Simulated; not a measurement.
# Sc2P2O14Ba2CaW, a composed functional: a self-consistent calculation at fixed positions

Program: an electronic-structure code (development build), plane waves with its own PAW datasets. The cell is a stack of two films. It was generated, and needn't be a real material.

## Input

Lengths are in Å, energies in eV and positions fractional. Keys for the starting density, mixing and convergence are left out.

```yaml
crystal:
  lattice:
    - [5.745344, -0.127727, -0.018502]
    - [2.381316, -5.270789, 0.355038]
    - [-0.031434, -0.675471, 9.437674]
  atoms:
    - { symbol: Sc, position: [0.744597, 0.852015, 0.16196] }
    - { symbol: Sc, position: [0.131928, 0.241228, 0.272493] }
    - { symbol: P, position: [0.356418, 0.460296, 0.054246] }
    - { symbol: P, position: [0.528846, 0.624867, 0.378492] }
    - { symbol: O, position: [0.102329, 0.572517, 0.124606] }
    - { symbol: O, position: [0.34728, 0.457176, 0.373604] }
    - { symbol: O, position: [0.461853, 0.206854, 0.124963] }
    - { symbol: O, position: [0.996222, 0.102615, 0.100157] }
    - { symbol: O, position: [0.781855, 0.524795, 0.312927] }
    - { symbol: O, position: [0.892668, 0.999266, 0.334759] }
    - { symbol: O, position: [0.41857, 0.892928, 0.307794] }
    - { symbol: O, position: [0.537457, 0.634863, 0.062073] }
    - { symbol: Ba, position: [0.953496, 0.720883, 0.677318] }
    - { symbol: Ba, position: [0.282078, 0.061045, 0.933032] }
    - { symbol: Ca, position: [0.286368, 0.067593, 0.548263] }
    - { symbol: W, position: [0.616497, 0.393713, 0.80763] }
    - { symbol: O, position: [0.47356, 0.68728, 0.687708] }
    - { symbol: O, position: [0.775541, 0.089941, 0.921241] }
    - { symbol: O, position: [0.487565, 0.232366, 0.682989] }
    - { symbol: O, position: [0.304986, 0.544163, 0.916911] }
    - { symbol: O, position: [0.755358, 0.547458, 0.930239] }
    - { symbol: O, position: [0.92809, 0.256698, 0.694208] }
kpoints:
  mp_grid: { grid: [4, 4, 2], shift: [0.5, 0.5, 0.0] }
magnetization:
  spin_polarized: false
scf:
  occupations: { method: fermi_dirac }
  lower_state_search: "off"
hamiltonian:
  pseudopotentials: { kind: paw }
  xc: { exchange: rpbe, correlation: lyp }
basis:
  ecutwfc: 420
```

## Result

- Free energy: -37900.2656 eV per cell, -1722.7393 eV per atom (its zero depends on the PAW datasets)
- Energy extrapolated to zero smearing: -37900.1018 eV per cell
- Valence electrons: 160
- k-points at the start of the run: 16
- Spin: not polarised

Electrons near each atom are the smooth valence density's integral over a sphere (radii in Å: Sc 1.40, P 1.39, O 0.95, Ba 1.40, Ca 1.40, W 1.40). The spheres may overlap, only waves up to 11 Å⁻¹ are summed, and the values aren't ionic charges.

| Atom | Electrons |
|---|---|
| Sc 1 | 9.83 |
| Sc 2 | 10.00 |
| P 3 | 11.40 |
| P 4 | 8.32 |
| O 5 | 6.02 |
| O 6 | 5.69 |
| O 7 | 6.20 |
| O 8 | 5.60 |
| O 9 | 6.03 |
| O 10 | 5.48 |
| O 11 | 6.08 |
| O 12 | 5.79 |
| Ba 13 | 7.35 |
| Ba 14 | 7.65 |
| Ca 15 | 8.61 |
| W 16 | 14.06 |
| O 17 | 5.87 |
| O 18 | 5.80 |
| O 19 | 5.74 |
| O 20 | 6.32 |
| O 21 | 5.69 |
| O 22 | 5.70 |

Long-wave Fourier components of the smooth valence density, as its integral over the cell times exp(-iG·r), in electrons:

| h k l | d, Å | Re | Im |
|---|---|---|---|
| 0 0 1 | 9.368 | 20.6 | -6.65 |
| 0 1 0 | 5.177 | -7.30 | -11.3 |
| 1 0 0 | 5.175 | -14.5 | 0.73 |
| 1 1 0 | 4.869 | 2.92 | -8.29 |
| 0 1 1 | 4.828 | -0.21 | -10.3 |
| 0 0 2 | 4.684 | -18.0 | -1.94 |
| 1 0 -1 | 4.661 | 3.64 | 18.9 |
| 1 1 1 | 4.450 | 5.75 | 26.7 |
| 1 0 1 | 4.409 | -9.04 | -1.15 |
| 0 1 -1 | 4.284 | -14.2 | 8.64 |
| 1 1 -1 | 4.201 | 6.16 | -10.5 |
| 0 1 2 | 3.745 | 8.70 | -5.88 |
| 1 0 -2 | 3.592 | 0.13 | -6.37 |
| 1 1 2 | 3.501 | 9.06 | 16.3 |

This state isn't known to be the ground state.
